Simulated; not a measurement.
# Ba4Mg8, a composed functional: a self-consistent calculation at fixed positions

Program: an electronic-structure code (development build), plane waves with its own PAW datasets. The cell is a known structure type with other elements put in, at an estimated volume, with no exact symmetry. It was generated, and needn't be a real material.

## Input

Lengths are in Å, energies in eV and positions fractional. Keys for the starting density, mixing and convergence are left out.

```yaml
crystal:
  lattice:
    - [3.30656787, 5.69521678, 0.11864319]
    - [-3.26812662, 5.67302193, 0.13675483]
    - [-0.02878948, 0.23438301, 10.37606624]
  atoms:
    - { symbol: Ba, position: [0.33742, 0.337978, 0.061331] }
    - { symbol: Ba, position: [0.665004, 0.671657, 0.557597] }
    - { symbol: Ba, position: [0.337895, 0.331792, 0.439643] }
    - { symbol: Ba, position: [0.664319, 0.672878, 0.947287] }
    - { symbol: Mg, position: [0.005859, 0.001743, 0.001454] }
    - { symbol: Mg, position: [0.995023, 0.002012, 0.500043] }
    - { symbol: Mg, position: [0.84149, 0.847082, 0.253936] }
    - { symbol: Mg, position: [0.162954, 0.666622, 0.751867] }
    - { symbol: Mg, position: [0.339656, 0.82928, 0.256374] }
    - { symbol: Mg, position: [0.151587, 0.17373, 0.748325] }
    - { symbol: Mg, position: [0.836386, 0.32357, 0.243742] }
    - { symbol: Mg, position: [0.684039, 0.155686, 0.752189] }
kpoints:
  mp_grid: { grid: [3, 3, 2], shift: [0.5, 0.5, 0.5] }
magnetization:
  spin_polarized: false
scf:
  occupations: { method: cold, width: 0.2648 }
  lower_state_search: "off"
hamiltonian:
  pseudopotentials: { kind: paw }
  xc: { exchange: r2scan, correlation: pbe }
basis:
  ecutwfc: 500
```

## Result

- Free energy: -39267.8569 eV per cell, -3272.3214 eV per atom (its zero depends on the PAW datasets)
- Energy extrapolated to zero smearing: -39267.8569 eV per cell
- Valence electrons: 120
- k-points at the start of the run: 9
- Spin: not polarised

Electrons near each atom are the smooth valence density's integral over a sphere (radii in Å: Ba 1.40, Mg 1.40). The spheres may overlap, only waves up to 11 Å⁻¹ are summed, and the values aren't ionic charges.

| Atom | Electrons |
|---|---|
| Ba 1 | 7.39 |
| Ba 2 | 7.39 |
| Ba 3 | 7.39 |
| Ba 4 | 7.38 |
| Mg 5 | 8.84 |
| Mg 6 | 8.84 |
| Mg 7 | 8.82 |
| Mg 8 | 8.81 |
| Mg 9 | 8.82 |
| Mg 10 | 8.81 |
| Mg 11 | 8.82 |
| Mg 12 | 8.81 |

Long-wave Fourier components of the smooth valence density, as its integral over the cell times exp(-iG·r), in electrons:

| h k l | d, Å | Re | Im |
|---|---|---|---|
| 0 0 1 | 10.368 | -0.03 | -0.67 |
| 1 0 0 | 5.707 | 14.0 | 0.92 |
| 1 1 0 | 5.680 | 14.5 | 0.54 |
| 0 1 0 | 5.673 | 14.0 | -0.33 |
| 0 0 2 | 5.184 | -14.9 | 0.17 |
| 1 1 1 | 5.079 | -5.49 | -1.32 |
| 1 0 1 | 5.038 | 6.05 | 1.65 |
| 0 1 1 | 5.035 | 5.52 | -0.91 |
| 1 0 -1 | 4.963 | -5.76 | -1.72 |
| 0 1 -1 | 4.920 | -6.89 | -0.06 |
| 1 1 -1 | 4.889 | 6.38 | 0.41 |
| 1 1 2 | 3.918 | -1.95 | -0.81 |
| 0 1 2 | 3.880 | -1.50 | 1.64 |
| 1 0 2 | 3.872 | -0.64 | -0.92 |

This state isn't known to be the ground state.
